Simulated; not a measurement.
# Ti2O4, a composed functional: a self-consistent calculation at fixed positions

Program: an electronic-structure code (development build), plane waves with its own PAW datasets. The cell is strained, with displaced atoms. It was generated, and needn't be a real material.

## Input

Lengths are in Å, energies in eV and positions fractional. Keys for the starting density, mixing and convergence are left out.

```yaml
crystal:
  lattice:
    - [-1.84717409, 1.92160187, 4.80067759]
    - [1.9059307, -1.86407128, 4.8011649]
    - [1.86086265, 1.87775984, -4.77781054]
  atoms:
    - { symbol: Ti, position: [0.00915812, 0.998921, 0.0173312], spin: 1.0 }
    - { symbol: Ti, position: [0.75153164, 0.23752836, 0.47063284], spin: 1.0 }
    - { symbol: O, position: [0.17164106, 0.19131669, 0.00711222], spin: 0.0 }
    - { symbol: O, position: [0.92461402, 0.45176785, 0.47589183], spin: 0.0 }
    - { symbol: O, position: [0.60041333, 0.05023887, 0.47731239], spin: 0.0 }
    - { symbol: O, position: [0.8280952, 0.8354093, 0.00581491], spin: 0.0 }
kpoints:
  mp_grid: { grid: [5, 5, 7], shift: [0.5, 0.5, 0.5] }
magnetization:
  spin_polarized: true
scf:
  occupations: { method: fermi_dirac }
hamiltonian:
  pseudopotentials: { kind: paw }
  xc: { exchange: r2scan, correlation: pbesol }
basis:
  ecutwfc: 500
```

## Result

- Free energy: -7300.5785 eV per cell, -1216.7631 eV per atom (its zero depends on the PAW datasets)
- Energy extrapolated to zero smearing: -7300.5785 eV per cell
- Valence electrons: 48
- k-points at the start of the run: 88
- Spin: collinear, with every site's spin moment under 0.01 μB

Electrons near each atom are the smooth valence density's integral over a sphere (radii in Å: Ti 1.40, O 0.95). The spheres may overlap, only waves up to 11 Å⁻¹ are summed, and the values aren't ionic charges.

| Atom | Electrons |
|---|---|
| Ti 1 | 13.18 |
| Ti 2 | 12.64 |
| O 3 | 5.89 |
| O 4 | 5.91 |
| O 5 | 5.93 |
| O 6 | 6.06 |

Long-wave Fourier components of the smooth valence density, as its integral over the cell times exp(-iG·r), in electrons:

| h k l | d, Å | Re | Im |
|---|---|---|---|
| 1 1 -1 | 4.800 | 0.66 | 0.16 |
| 1 0 0 | 3.547 | 13.2 | 12.7 |
| 0 1 0 | 3.521 | 12.8 | -11.3 |
| 0 1 -1 | 3.518 | 13.6 | 11.5 |
| 1 0 -1 | 3.492 | 9.87 | -12.2 |
| 0 0 1 | 2.684 | 0.17 | -3.55 |
| 1 -1 0 | 2.665 | 0.25 | 1.47 |
| 2 1 -1 | 2.462 | -0.20 | 1.82 |
| 1 2 -1 | 2.454 | -3.15 | 0.39 |
| 1 2 -2 | 2.433 | -0.42 | 2.55 |
| 2 1 -2 | 2.424 | -3.35 | -0.55 |
| 2 2 -2 | 2.400 | 8.02 | 0.03 |
| 1 1 0 | 2.360 | 2.35 | 0.91 |
| 0 2 -1 | 2.330 | 0.97 | 2.11 |

This state isn't known to be the ground state.
